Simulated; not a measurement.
# Ba2Zr4Se4, PBE: a self-consistent calculation at fixed positions

Program: an electronic-structure code (development build), plane waves with its own PAW datasets. The cell is a known structure type with other elements put in, at an estimated volume. It was generated, and needn't be a real material.

## Input

Lengths are in Å, energies in eV and positions fractional. Keys for the starting density, mixing and convergence are left out.

```yaml
crystal:
  lattice:
    - [0.0, 6.594861, 0.0]
    - [6.594861, 0.0, 0.0]
    - [3.297431, 3.297431, -6.598866]
  atoms:
    - { symbol: Ba, position: [0.375, 0.625, 0.75] }
    - { symbol: Ba, position: [0.625, 0.375, 0.25] }
    - { symbol: Zr, position: [0.0, 0.5, 0.5] }
    - { symbol: Zr, position: [0.5, 0.0, 0.0] }
    - { symbol: Zr, position: [0.0, 0.0, 0.5] }
    - { symbol: Zr, position: [0.0, 0.0, 0.0] }
    - { symbol: Se, position: [0.1303, 0.3803, 0.2394] }
    - { symbol: Se, position: [0.3803, 0.1303, 0.7394] }
    - { symbol: Se, position: [0.8697, 0.6197, 0.7606] }
    - { symbol: Se, position: [0.6197, 0.8697, 0.2606] }
kpoints:
  mp_grid: { grid: [3, 3, 3], shift: [0.0, 0.0, 0.0] }
magnetization:
  spin_polarized: false
scf:
  occupations: { method: fermi_dirac }
  lower_state_search: "off"
hamiltonian:
  pseudopotentials: { kind: paw }
  xc: pbe
basis:
  ecutwfc: 420
```

## Result

- Free energy: -50513.0101 eV per cell, -5051.3010 eV per atom (its zero depends on the PAW datasets)
- Energy extrapolated to zero smearing: -50512.7186 eV per cell
- Valence electrons: 132
- k-points at the start of the run: 6
- Spin: not polarised

Electrons near each atom are the smooth valence density's integral over a sphere (radii in Å: Ba 1.40, Zr 1.40, Se 1.40). The spheres may overlap, only waves up to 11 Å⁻¹ are summed, and the values aren't ionic charges.

| Atom | Electrons |
|---|---|
| Ba 1 | 7.39 |
| Ba 2 | 7.39 |
| Zr 3 | 10.18 |
| Zr 4 | 10.18 |
| Zr 5 | 10.18 |
| Zr 6 | 10.18 |
| Se 7 | 15.42 |
| Se 8 | 15.42 |
| Se 9 | 15.42 |
| Se 10 | 15.42 |

Long-wave Fourier components of the smooth valence density, as its integral over the cell times exp(-iG·r), in electrons:

| h k l | d, Å | Re | Im |
|---|---|---|---|
| 0 1 0 | 5.899 | 7.90 | 0.00 |
| 0 1 1 | 5.899 | 7.90 | 0.00 |
| 1 0 0 | 5.899 | 7.90 | 0.00 |
| 1 0 1 | 5.899 | -7.90 | 0.00 |
| 1 1 0 | 3.808 | -39.9 | 0.00 |
| 1 1 2 | 3.808 | 39.9 | 0.00 |
| 1 -1 1 | 3.808 | 39.9 | 0.00 |
| 1 -1 -1 | 3.808 | -39.9 | 0.00 |
| 0 1 -1 | 3.660 | 17.6 | 0.00 |
| 1 0 -1 | 3.660 | -17.6 | 0.00 |
| 0 1 2 | 3.660 | 17.6 | 0.00 |
| 1 0 2 | 3.660 | 17.6 | 0.00 |
| 0 0 2 | 3.299 | -27.9 | 0.00 |
| 0 2 1 | 3.297 | 54.7 | 0.00 |

This state isn't known to be the ground state.
